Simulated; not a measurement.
# Bi2F6Os2, BLYP: a self-consistent calculation at fixed positions

Program: an electronic-structure code (development build), plane waves with its own PAW datasets. The cell is a known structure type with other elements put in, then strained and with its atoms displaced. It was generated, and needn't be a real material.

## Input

Lengths are in Å, energies in eV and positions fractional. Keys for the starting density, mixing and convergence are left out.

```yaml
crystal:
  lattice:
    - [2.988555, 5.088158, 0.017258]
    - [-2.596666, 4.861901, 0.01062]
    - [-0.124275, -3.301278, 5.228104]
  atoms:
    - { symbol: Bi, position: [0.338677, 0.347432, 0.05618] }
    - { symbol: Bi, position: [0.646761, 0.672777, 0.986465] }
    - { symbol: F, position: [0.526152, 0.930086, 0.752249] }
    - { symbol: F, position: [0.313373, 0.572803, 0.804038] }
    - { symbol: F, position: [0.93425, 0.285088, 0.76164] }
    - { symbol: F, position: [0.439276, 0.079203, 0.234032] }
    - { symbol: F, position: [0.690009, 0.470472, 0.231298] }
    - { symbol: F, position: [0.073206, 0.686762, 0.235388] }
    - { symbol: Os, position: [0.158678, 0.1581, 0.449804] }
    - { symbol: Os, position: [0.851018, 0.867861, 0.563925] }
kpoints:
  mp_grid: { grid: [4, 4, 4], shift: [0.5, 0.0, 0.5] }
magnetization:
  spin_polarized: false
scf:
  occupations: { method: fermi_dirac }
  lower_state_search: "off"
hamiltonian:
  pseudopotentials: { kind: paw }
  xc: blyp
basis:
  ecutwfc: 420
```

## Result

- Free energy: -52514.8550 eV per cell, -5251.4855 eV per atom (its zero depends on the PAW datasets)
- Energy extrapolated to zero smearing: -52514.6573 eV per cell
- Valence electrons: 104
- k-points at the start of the run: 32
- Spin: not polarised

Electrons near each atom are the smooth valence density's integral over a sphere (radii in Å: Bi 1.40, F 0.96, Os 1.40). The spheres may overlap, only waves up to 11 Å⁻¹ are summed, and the values aren't ionic charges.

| Atom | Electrons |
|---|---|
| Bi 1 | 13.25 |
| Bi 2 | 13.16 |
| F 3 | 6.77 |
| F 4 | 6.81 |
| F 5 | 6.74 |
| F 6 | 6.87 |
| F 7 | 6.79 |
| F 8 | 6.82 |
| Os 9 | 14.40 |
| Os 10 | 14.43 |

Long-wave Fourier components of the smooth valence density, as its integral over the cell times exp(-iG·r), in electrons:

| h k l | d, Å | Re | Im |
|---|---|---|---|
| 0 0 1 | 5.237 | 2.62 | -2.19 |
| 1 0 0 | 4.800 | -3.57 | -2.52 |
| 1 1 -1 | 4.725 | -1.82 | -3.74 |
| 0 1 0 | 4.505 | -0.62 | 0.48 |
| 1 0 -1 | 4.229 | -16.8 | -2.61 |
| 1 1 0 | 4.207 | -18.1 | -0.99 |
| 0 1 -1 | 4.032 | -18.0 | -1.55 |
| 1 0 1 | 3.104 | -25.6 | 0.56 |
| 1 1 -2 | 3.072 | -23.1 | -2.99 |
| 0 1 1 | 3.016 | -25.9 | 6.28 |
| 2 1 -1 | 2.950 | 16.2 | 0.65 |
| 1 -1 0 | 2.786 | 17.4 | 2.28 |
| 1 2 -1 | 2.750 | 17.8 | -0.46 |
| 1 1 1 | 2.662 | 2.23 | 2.91 |

This state isn't known to be the ground state.
